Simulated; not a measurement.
# La6Ga8C2, a composed functional: a self-consistent calculation at fixed positions

Program: an electronic-structure code (development build), plane waves with its own PAW datasets. The cell is a known structure type with other elements put in, then strained and with its atoms displaced. It was generated, and needn't be a real material.

## Input

Lengths are in Å, energies in eV and positions fractional. Keys for the starting density, mixing and convergence are left out.

```yaml
crystal:
  lattice:
    - [-3.967227, 3.973283, 5.553408]
    - [3.982651, -3.986725, 5.574229]
    - [4.007657, 4.027156, -5.563104]
  atoms:
    - { symbol: La, position: [0.250799, 0.249771, 0.994422] }
    - { symbol: La, position: [0.755507, 0.749809, 0.992434] }
    - { symbol: La, position: [0.66827, 0.845533, 0.508343] }
    - { symbol: La, position: [0.849195, 0.349105, 0.18469] }
    - { symbol: La, position: [0.340701, 0.157701, 0.497616] }
    - { symbol: La, position: [0.155205, 0.653827, 0.822373] }
    - { symbol: Ga, position: [0.340534, 0.558237, 0.504961] }
    - { symbol: Ga, position: [0.561463, 0.057761, 0.216152] }
    - { symbol: Ga, position: [0.0575, 0.853246, 0.511481] }
    - { symbol: Ga, position: [0.843753, 0.339221, 0.791019] }
    - { symbol: Ga, position: [0.15835, 0.662856, 0.217269] }
    - { symbol: Ga, position: [0.953196, 0.170764, 0.507671] }
    - { symbol: Ga, position: [0.441403, 0.945175, 0.783337] }
    - { symbol: Ga, position: [0.646486, 0.445031, 0.491513] }
    - { symbol: C, position: [0.995909, 0.999956, 0.001654] }
    - { symbol: C, position: [0.496364, 0.499361, 0.998089] }
kpoints:
  mp_grid: { grid: [3, 3, 3], shift: [0.0, 0.0, 0.5] }
magnetization:
  spin_polarized: false
scf:
  occupations: { method: fermi_dirac }
  lower_state_search: "off"
hamiltonian:
  pseudopotentials: { kind: paw }
  xc:
    exchange: { pbe: { weight: 1.0, kappa: 0.819, mu: 0.2236 } }
    correlation: lda
basis:
  ecutwfc: 420
```

## Result

- Free energy: -68989.4778 eV per cell, -4311.8424 eV per atom (its zero depends on the PAW datasets)
- Energy extrapolated to zero smearing: -68989.2792 eV per cell
- Valence electrons: 178
- k-points at the start of the run: 14
- Spin: not polarised

Electrons near each atom are the smooth valence density's integral over a sphere (radii in Å: La 1.40, Ga 1.40, C 1.06). The spheres may overlap, only waves up to 11 Å⁻¹ are summed, and the values aren't ionic charges.

| Atom | Electrons |
|---|---|
| La 1 | 8.34 |
| La 2 | 8.33 |
| La 3 | 8.25 |
| La 4 | 8.27 |
| La 5 | 8.27 |
| La 6 | 8.26 |
| Ga 7 | 12.25 |
| Ga 8 | 12.20 |
| Ga 9 | 12.25 |
| Ga 10 | 12.23 |
| Ga 11 | 12.23 |
| Ga 12 | 12.24 |
| Ga 13 | 12.24 |
| Ga 14 | 12.23 |
| C 15 | 3.37 |
| C 16 | 3.34 |

Long-wave Fourier components of the smooth valence density, as its integral over the cell times exp(-iG·r), in electrons:

| h k l | d, Å | Re | Im |
|---|---|---|---|
| 0 1 -1 | 6.503 | -0.22 | -0.77 |
| 0 1 0 | 6.499 | 0.04 | -0.90 |
| 1 0 0 | 6.488 | 1.12 | -1.08 |
| 1 0 -1 | 6.482 | 0.36 | 0.27 |
| 0 0 1 | 5.682 | -22.1 | 1.84 |
| 1 -1 0 | 5.625 | -20.8 | 0.30 |
| 1 1 -1 | 5.564 | -50.2 | 1.47 |
| 1 -1 1 | 4.000 | -12.6 | 0.57 |
| 1 -1 -1 | 3.995 | -10.3 | -1.55 |
| 1 1 0 | 3.976 | 13.2 | -0.34 |
| 1 1 -2 | 3.975 | 12.7 | 1.02 |
| 0 2 -1 | 3.963 | 12.5 | 0.01 |
| 2 0 -1 | 3.948 | 13.0 | 1.71 |
| 0 1 -2 | 3.419 | -6.10 | 1.91 |

This state isn't known to be the ground state.
